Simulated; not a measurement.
# Mo2Rh6, PBEsol +U: a self-consistent calculation at fixed positions

Program: an electronic-structure code (development build), plane waves with its own PAW datasets. The cell is a slab in vacuum. It was generated, and needn't be a real material.

## Input

Lengths are in Å, energies in eV and positions fractional. Keys for the starting density, mixing and convergence are left out.

```yaml
crystal:
  lattice:
    - [6.818908, 0.0, 0.0]
    - [-2.035522, 5.03769, 0.0]
    - [0.0, 0.0, 13.694723]
  atoms:
    - { symbol: Mo, position: [0.802556, 0.416483, 0.074142] }
    - { symbol: Mo, position: [0.419554, 0.694776, 0.062371] }
    - { symbol: Rh, position: [0.596067, 0.033243, 0.207115] }
    - { symbol: Rh, position: [0.387302, 0.18797, 0.04896] }
    - { symbol: Rh, position: [0.567661, 0.558654, 0.189421] }
    - { symbol: Rh, position: [0.122045, 0.219384, 0.126509] }
    - { symbol: Rh, position: [0.832851, 0.947043, 0.056365] }
    - { symbol: Rh, position: [0.114581, 0.76856, 0.162043] }
kpoints:
  mp_grid: { grid: [3, 4, 1], shift: [0.5, 0.5, 0.0] }
magnetization:
  spin_polarized: false
scf:
  occupations: { method: fermi_dirac, width: 0.0868 }
  lower_state_search: "off"
hamiltonian:
  pseudopotentials: { kind: paw }
  xc: pbesol
  hubbard: { projectors: atomic, sites: [{ species: Rh, l: d, u_eff: 0.86 }] }
basis:
  ecutwfc: 420
```

## Result

- Free energy: -47810.4543 eV per cell, -5976.3068 eV per atom (its zero depends on the PAW datasets)
- Energy extrapolated to zero smearing: -47810.2850 eV per cell
- Valence electrons: 130
- k-points at the start of the run: 6
- Spin: not polarised

Electrons near each atom are the smooth valence density's integral over a sphere (radii in Å: Mo 1.40, Rh 1.40). The spheres may overlap, only waves up to 11 Å⁻¹ are summed, and the values aren't ionic charges.

| Atom | Electrons |
|---|---|
| Mo 1 | 12.46 |
| Mo 2 | 12.69 |
| Rh 3 | 16.08 |
| Rh 4 | 16.53 |
| Rh 5 | 16.40 |
| Rh 6 | 16.79 |
| Rh 7 | 16.47 |
| Rh 8 | 16.16 |

Eigenvalues of the Hubbard occupation matrices (for one spin):

- Rh 3 4d: 0.82 0.83 0.86 0.90 0.92
- Rh 4 4d: 0.81 0.86 0.88 0.88 0.93
- Rh 5 4d: 0.81 0.85 0.87 0.88 0.91
- Rh 6 4d: 0.82 0.83 0.87 0.89 0.92
- Rh 7 4d: 0.81 0.87 0.87 0.89 0.93
- Rh 8 4d: 0.83 0.85 0.87 0.89 0.91

Long-wave Fourier components of the smooth valence density, as its integral over the cell times exp(-iG·r), in electrons:

| h k l | d, Å | Re | Im |
|---|---|---|---|
| 0 0 1 | 13.695 | 86.8 | -79.4 |
| 0 0 2 | 6.847 | 8.61 | -85.3 |
| 1 0 0 | 6.322 | -14.5 | 3.20 |
| 1 0 1 | 5.740 | -2.43 | 9.96 |
| 1 0 -1 | 5.740 | -7.26 | -10.4 |
| 0 1 0 | 5.038 | 10.7 | -1.40 |
| 1 -1 0 | 4.945 | 9.83 | 0.61 |
| 0 1 1 | 4.728 | 10.4 | -9.71 |
| 0 1 -1 | 4.728 | 4.33 | 0.19 |
| 1 -1 1 | 4.651 | 11.3 | -2.43 |
| 1 -1 -1 | 4.651 | 10.3 | 2.73 |
| 1 0 2 | 4.645 | 3.42 | -1.62 |
| 1 0 -2 | 4.645 | 8.80 | -3.25 |
| 0 0 3 | 4.565 | -25.6 | -38.8 |

This state isn't known to be the ground state.
